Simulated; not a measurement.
# P4Cs4Mn4, PBE: a self-consistent calculation at fixed positions

Program: an electronic-structure code (development build), plane waves with its own PAW datasets. The cell is strained, with displaced atoms. It was generated, and needn't be a real material.

## Input

Lengths are in Å, energies in eV and positions fractional. Keys for the starting density, mixing and convergence are left out.

```yaml
crystal:
  lattice:
    - [8.492457, -0.00025, -0.013658]
    - [-0.000125, 4.25033, 0.000948]
    - [4.232289, 0.001809, 8.690423]
  atoms:
    - { symbol: P, position: [0.373691, 0.521801, 0.164143] }
    - { symbol: P, position: [0.92101, 0.546562, 0.158291] }
    - { symbol: P, position: [0.2969, 0.049389, 0.860302] }
    - { symbol: P, position: [0.821024, 0.96363, 0.85085] }
    - { symbol: Cs, position: [0.159164, 0.518695, 0.68547] }
    - { symbol: Cs, position: [0.662914, 0.48433, 0.659741] }
    - { symbol: Cs, position: [0.062752, 0.940342, 0.342777] }
    - { symbol: Cs, position: [0.590044, 0.96249, 0.316201] }
    - { symbol: Mn, position: [0.99807, 0.972482, 0.994818] }
    - { symbol: Mn, position: [0.517048, 0.969827, 0.988413] }
    - { symbol: Mn, position: [0.251085, 0.54686, 0.988445] }
    - { symbol: Mn, position: [0.726251, 0.475455, 0.030785] }
kpoints:
  mp_grid: { grid: [3, 4, 2], shift: [0.0, 0.0, 0.0] }
magnetization:
  spin_polarized: false
scf:
  occupations: { method: gaussian, width: 0.0106 }
  lower_state_search: "off"
hamiltonian:
  pseudopotentials: { kind: paw }
  xc: pbe
basis:
  ecutwfc: 420
```

## Result

- Free energy: -41299.6677 eV per cell, -3441.6390 eV per atom (its zero depends on the PAW datasets)
- Energy extrapolated to zero smearing: -41299.6669 eV per cell
- Valence electrons: 116
- k-points at the start of the run: 14
- Spin: not polarised

Electrons near each atom are the smooth valence density's integral over a sphere (radii in Å: P 1.39, Cs 1.40, Mn 1.40). The spheres may overlap, only waves up to 11 Å⁻¹ are summed, and the values aren't ionic charges.

| Atom | Electrons |
|---|---|
| P 1 | 4.46 |
| P 2 | 4.57 |
| P 3 | 4.65 |
| P 4 | 4.53 |
| Cs 5 | 6.74 |
| Cs 6 | 6.71 |
| Cs 7 | 6.74 |
| Cs 8 | 6.74 |
| Mn 9 | 14.54 |
| Mn 10 | 14.31 |
| Mn 11 | 14.52 |
| Mn 12 | 14.24 |

Long-wave Fourier components of the smooth valence density, as the integral over the cell of the density times exp(-iG·r), in electrons:

| h k l | d, Å | Re | Im |
|---|---|---|---|
| 0 0 1 | 8.697 | 52.7 | -0.68 |
| 1 0 0 | 7.641 | 0.04 | 1.44 |
| 1 0 1 | 7.622 | 2.38 | -0.24 |
| 1 0 -1 | 4.796 | -5.62 | -0.32 |
| 1 0 2 | 4.781 | 4.95 | 1.99 |
| 0 0 2 | 4.349 | 32.6 | 0.36 |
| 0 1 0 | 4.250 | -0.21 | 10.4 |
| 2 0 1 | 4.246 | -0.31 | -3.25 |
| 2 0 0 | 3.821 | -1.18 | -11.9 |
| 0 1 1 | 3.819 | 3.46 | 1.41 |
| 0 1 -1 | 3.818 | -1.49 | 8.79 |
| 2 0 2 | 3.811 | 0.39 | 7.05 |
| 1 -1 0 | 3.715 | -2.35 | 0.26 |
| 1 1 0 | 3.714 | 6.29 | 4.41 |

This state isn't known to be the ground state. Spin polarisation was switched off, and a magnetic state may lie much lower.
